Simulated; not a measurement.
# Se4In2Zn, r2SCAN: a self-consistent calculation at fixed positions

Program: an electronic-structure code (development build), plane waves with its own PAW datasets. The cell is strained, with displaced atoms. It was generated, and needn't be a real material.

## Input

Lengths are in Å, energies in eV and positions fractional. Keys for the starting density, mixing and convergence are left out.

```yaml
crystal:
  lattice:
    - [0.028322, 5.550833, -0.027658]
    - [5.551514, 0.028322, -0.052281]
    - [2.842189, 2.817231, -5.701997]
  atoms:
    - { symbol: Se, position: [0.305857, 0.419006, 0.731139] }
    - { symbol: Se, position: [0.594325, 0.080986, 0.268267] }
    - { symbol: Se, position: [0.922934, 0.856584, 0.734803] }
    - { symbol: Se, position: [0.053558, 0.646152, 0.286168] }
    - { symbol: In, position: [0.760619, 0.265578, 0.468359] }
    - { symbol: Zn, position: [0.973797, 0.030019, 0.015708] }
    - { symbol: In, position: [0.511394, 0.50512, 0.961234] }
kpoints:
  mp_grid: { grid: [4, 4, 3], shift: [0.5, 0.5, 0.5] }
magnetization:
  spin_polarized: false
scf:
  occupations: { method: fermi_dirac }
  lower_state_search: "off"
hamiltonian:
  pseudopotentials: { kind: paw }
  xc: r2scan
basis:
  ecutwfc: 500
```

## Result

- Free energy: -36465.1641 eV per cell, -5209.3092 eV per atom (its zero depends on the PAW datasets)
- Energy extrapolated to zero smearing: -36465.1641 eV per cell
- Valence electrons: 102
- k-points at the start of the run: 24
- Spin: not polarised

Electrons near each atom are the smooth valence density's integral over a sphere (radii in Å: Se 1.40, In 1.40, Zn 1.40). The spheres may overlap, only waves up to 11 Å⁻¹ are summed, and the values aren't ionic charges.

| Atom | Electrons |
|---|---|
| Se 1 | 15.11 |
| Se 2 | 15.24 |
| Se 3 | 15.09 |
| Se 4 | 15.33 |
| In 5 | 11.72 |
| Zn 6 | 11.58 |
| In 7 | 11.50 |

Long-wave Fourier components of the smooth valence density, as the integral over the cell of the density times exp(-iG·r), in electrons:

| h k l | d, Å | Re | Im |
|---|---|---|---|
| 0 0 1 | 5.661 | 2.57 | -0.31 |
| 0 1 1 | 5.021 | -0.15 | -4.00 |
| 1 0 1 | 5.003 | 8.93 | -4.08 |
| 1 0 0 | 4.965 | 9.63 | 9.25 |
| 0 1 0 | 4.948 | -0.97 | -3.41 |
| 1 1 1 | 3.945 | 8.99 | 2.97 |
| 1 -1 0 | 3.905 | 6.82 | -0.12 |
| 1 1 2 | 3.267 | 29.5 | -41.9 |
| 1 -1 -1 | 3.224 | 32.8 | -38.5 |
| 1 1 0 | 3.206 | 16.0 | 41.2 |
| 1 -1 1 | 3.205 | 17.5 | 46.1 |
| 0 1 2 | 3.148 | 0.27 | -19.9 |
| 1 0 2 | 3.135 | -8.64 | 7.76 |
| 1 0 -1 | 3.107 | -10.8 | -6.80 |

This state isn't known to be the ground state.
